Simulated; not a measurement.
# Ca2Au2Bi2, PBE: a self-consistent calculation at fixed positions

Program: an electronic-structure code (development build), plane waves with its own PAW datasets. The cell is strained, with displaced atoms. It was generated, and needn't be a real material.

## Input

Lengths are in Å, energies in eV and positions fractional. Keys for the starting density, mixing and convergence are left out.

```yaml
crystal:
  lattice:
    - [-3.605689, 0.097088, 3.560108]
    - [3.555844, 0.134226, 3.510263]
    - [0.037138, 6.899515, 0.231314]
  atoms:
    - { symbol: Ca, position: [0.987475, 0.009854, 0.00217] }
    - { symbol: Ca, position: [0.504165, 0.507815, 0.498344] }
    - { symbol: Au, position: [0.001622, 0.509923, 0.25057] }
    - { symbol: Au, position: [0.508019, 0.000412, 0.749279] }
    - { symbol: Bi, position: [0.99678, 0.002759, 0.499556] }
    - { symbol: Bi, position: [0.490492, 0.506599, 0.99709] }
kpoints:
  mp_grid: { grid: [4, 4, 3], shift: [0.5, 0.0, 0.0] }
magnetization:
  spin_polarized: false
scf:
  occupations: { method: fermi_dirac }
  lower_state_search: "off"
hamiltonian:
  pseudopotentials: { kind: paw }
  xc: pbe
basis:
  ecutwfc: 420
```

## Result

- Free energy: -54729.7778 eV per cell, -9121.6296 eV per atom (its zero depends on the PAW datasets)
- Energy extrapolated to zero smearing: -54729.7648 eV per cell
- Valence electrons: 88
- k-points at the start of the run: 24
- Spin: not polarised

Electrons near each atom are the smooth valence density's integral over a sphere (radii in Å: Ca 1.40, Au 1.40, Bi 1.40). The spheres may overlap, only waves up to 11 Å⁻¹ are summed, and the values aren't ionic charges.

| Atom | Electrons |
|---|---|
| Ca 1 | 8.42 |
| Ca 2 | 8.42 |
| Au 3 | 17.85 |
| Au 4 | 17.85 |
| Bi 5 | 12.85 |
| Bi 6 | 12.85 |

Long-wave Fourier components of the smooth valence density, as the integral over the cell of the density times exp(-iG·r), in electrons:

| h k l | d, Å | Re | Im |
|---|---|---|---|
| 0 0 1 | 6.888 | -0.14 | -0.01 |
| 1 0 0 | 5.064 | 0.02 | 1.00 |
| 0 1 0 | 4.990 | 0.03 | 1.13 |
| 1 0 1 | 4.159 | -7.80 | -30.0 |
| 0 1 1 | 4.151 | -6.02 | 28.9 |
| 1 0 -1 | 4.005 | -5.86 | 28.5 |
| 0 1 -1 | 3.940 | -7.56 | -28.4 |
| 1 -1 0 | 3.580 | 4.51 | 2.23 |
| 1 1 0 | 3.529 | 4.53 | 1.51 |
| 0 0 2 | 3.444 | 4.30 | 0.31 |
| 1 1 1 | 3.229 | 0.34 | 0.65 |
| 1 -1 -1 | 3.192 | 1.25 | 1.24 |
| 1 -1 1 | 3.162 | -1.23 | 1.19 |
| 1 1 -1 | 3.060 | -0.11 | 0.68 |

This state isn't known to be the ground state.
